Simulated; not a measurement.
# AgMoSe2, a composed functional: a self-consistent calculation at fixed positions

Program: an electronic-structure code (development build), plane waves with its own PAW datasets. The cell is a known structure type with other elements put in, then strained and with its atoms displaced. It was generated, and needn't be a real material.

## Input

Lengths are in Å, energies in eV and positions fractional. Keys for the starting density, mixing and convergence are left out.

```yaml
crystal:
  lattice:
    - [1.904304, 3.177336, -0.052085]
    - [-1.87822, 3.162276, -0.026304]
    - [-1.936434, 0.962141, 6.952735]
  atoms:
    - { symbol: Ag, position: [0.136039, 0.705403, 0.45186], spin: 0.0 }
    - { symbol: Mo, position: [0.98938, 0.011794, 0.995707], spin: 2.0 }
    - { symbol: Se, position: [0.266969, 0.457835, 0.805542], spin: 0.0 }
    - { symbol: Se, position: [0.717622, 0.526134, 0.205086], spin: 0.0 }
kpoints:
  mp_grid: { grid: [6, 6, 3], shift: [0, 0, 0] }
magnetization:
  spin_polarized: true
scf:
  occupations: { method: cold, width: 0.2964 }
hamiltonian:
  pseudopotentials: { kind: paw }
  xc:
    exchange: pbe
    correlation: pbe
    exx: { coeff: 0.402, omega: 0.253 }
basis:
  ecutwfc: 420
```

## Result

- Free energy: -23499.4697 eV per cell, -5874.8674 eV per atom (its zero depends on the PAW datasets)
- Energy extrapolated to zero smearing: -23499.4697 eV per cell
- Valence electrons: 65
- k-points at the start of the run: 56
- Spin: collinear
- Total spin moment of the cell: about 3.0 μB

Electrons near each atom are the smooth valence density's integral over a sphere (radii in Å: Ag 1.40, Mo 1.40, Se 1.40). The spheres may overlap, only waves up to 11 Å⁻¹ are summed, and the values aren't ionic charges. The spin moments are the program's own, from other spheres that don't overlap.

| Atom | Electrons | Spin moment, μB |
|---|---|---|
| Ag 1 | 18.06 | 0.03 |
| Mo 2 | 12.65 | 2.11 |
| Se 3 | 15.40 | -0.01 |
| Se 4 | 15.32 | 0.04 |

Long-wave Fourier components of the smooth valence density, as its integral over the cell times exp(-iG·r), in electrons:

| h k l | d, Å | Re | Im |
|---|---|---|---|
| 0 0 1 | 6.951 | 4.80 | -5.14 |
| 0 0 2 | 3.475 | 1.06 | 9.67 |
| 1 0 0 | 3.208 | 13.4 | -9.62 |
| 0 1 1 | 3.198 | 13.2 | -11.5 |
| 1 1 0 | 3.145 | 13.8 | 10.8 |
| 1 0 -1 | 3.133 | -19.3 | 10.5 |
| 0 1 0 | 3.092 | -17.4 | 10.7 |
| 1 1 1 | 3.011 | -16.8 | -13.5 |
| 0 1 2 | 2.749 | 16.6 | 7.06 |
| 1 1 -1 | 2.738 | 16.7 | -5.31 |
| 1 0 1 | 2.733 | 15.0 | 7.12 |
| 1 0 -2 | 2.599 | -1.18 | -12.2 |
| 0 1 -1 | 2.558 | -3.69 | -12.6 |
| 1 1 2 | 2.494 | -4.45 | 10.8 |

This state isn't known to be the ground state.
